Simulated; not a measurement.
# Ag4Eu2, PBE: a self-consistent calculation at fixed positions

Program: an electronic-structure code (development build), plane waves with its own PAW datasets. The cell matches entry 1509794 of the Crystallography Open Database, at 0.967 times its volume per atom.

## Input

Lengths are in Å, energies in eV and positions fractional. Keys for the starting density, mixing and convergence are left out.

```yaml
crystal:
  lattice:
    - [-2.36606299, 3.72537483, 4.06211232]
    - [2.36606299, -3.72537483, 4.06211232]
    - [2.36606299, 3.72537483, -4.06211232]
  atoms:
    - { symbol: Ag, position: [0.23, 0.17, 0.06] }
    - { symbol: Ag, position: [0.61, 0.17, 0.44] }
    - { symbol: Ag, position: [0.77, 0.83, 0.94] }
    - { symbol: Ag, position: [0.39, 0.83, 0.56] }
    - { symbol: Eu, position: [0.79, 0.54, 0.25] }
    - { symbol: Eu, position: [0.21, 0.46, 0.75] }
kpoints:
  mp_grid: { grid: [4, 5, 5], shift: [0.5, 0.5, 0.0] }
magnetization:
  spin_polarized: true
scf:
  occupations: { method: gaussian, width: 0.0799 }
hamiltonian:
  pseudopotentials: { kind: paw }
  xc: pbe
basis:
  ecutwfc: 420
```

## Result

- Free energy: -47896.9866 eV per cell, -7982.8311 eV per atom (its zero depends on the PAW datasets)
- Energy extrapolated to zero smearing: -47896.9817 eV per cell
- Valence electrons: 110
- k-points at the start of the run: 50
- Spin: collinear
- Total spin moment of the cell: about 14.1 μB

Electrons near each atom are the smooth valence density's integral over a sphere (radii in Å: Ag 1.40, Eu 1.40). The spheres may overlap, only waves up to 11 Å⁻¹ are summed, and the values aren't ionic charges. The spin moments are the program's own, from other spheres that don't overlap.

| Atom | Electrons | Spin moment, μB |
|---|---|---|
| Ag 1 | 18.13 | 0.00 |
| Ag 2 | 18.13 | 0.00 |
| Ag 3 | 18.13 | 0.00 |
| Ag 4 | 18.13 | 0.00 |
| Eu 5 | 14.77 | 6.80 |
| Eu 6 | 14.77 | 6.80 |

Long-wave Fourier components of the smooth valence density, as its integral over the cell times exp(-iG·r), in electrons:

| h k l | d, Å | Re | Im |
|---|---|---|---|
| 0 1 -1 | 5.491 | 14.6 | 0.00 |
| 1 0 0 | 5.491 | -14.6 | 0.00 |
| 0 1 0 | 4.089 | 5.68 | 0.00 |
| 1 0 -1 | 4.089 | 5.68 | 0.00 |
| 1 1 -1 | 4.062 | -11.1 | 0.00 |
| 1 -1 1 | 3.725 | 19.3 | 0.00 |
| 1 1 -2 | 2.848 | 23.9 | 0.00 |
| 0 2 -1 | 2.848 | 24.0 | 0.00 |
| 1 1 0 | 2.848 | -23.9 | 0.00 |
| 2 0 -1 | 2.848 | -24.0 | 0.00 |
| 0 1 -2 | 2.754 | 34.0 | 0.00 |
| 1 0 1 | 2.754 | 34.0 | 0.00 |
| 1 -2 1 | 2.754 | 34.0 | 0.00 |
| 2 -1 0 | 2.754 | 34.0 | 0.00 |

This state isn't known to be the ground state.
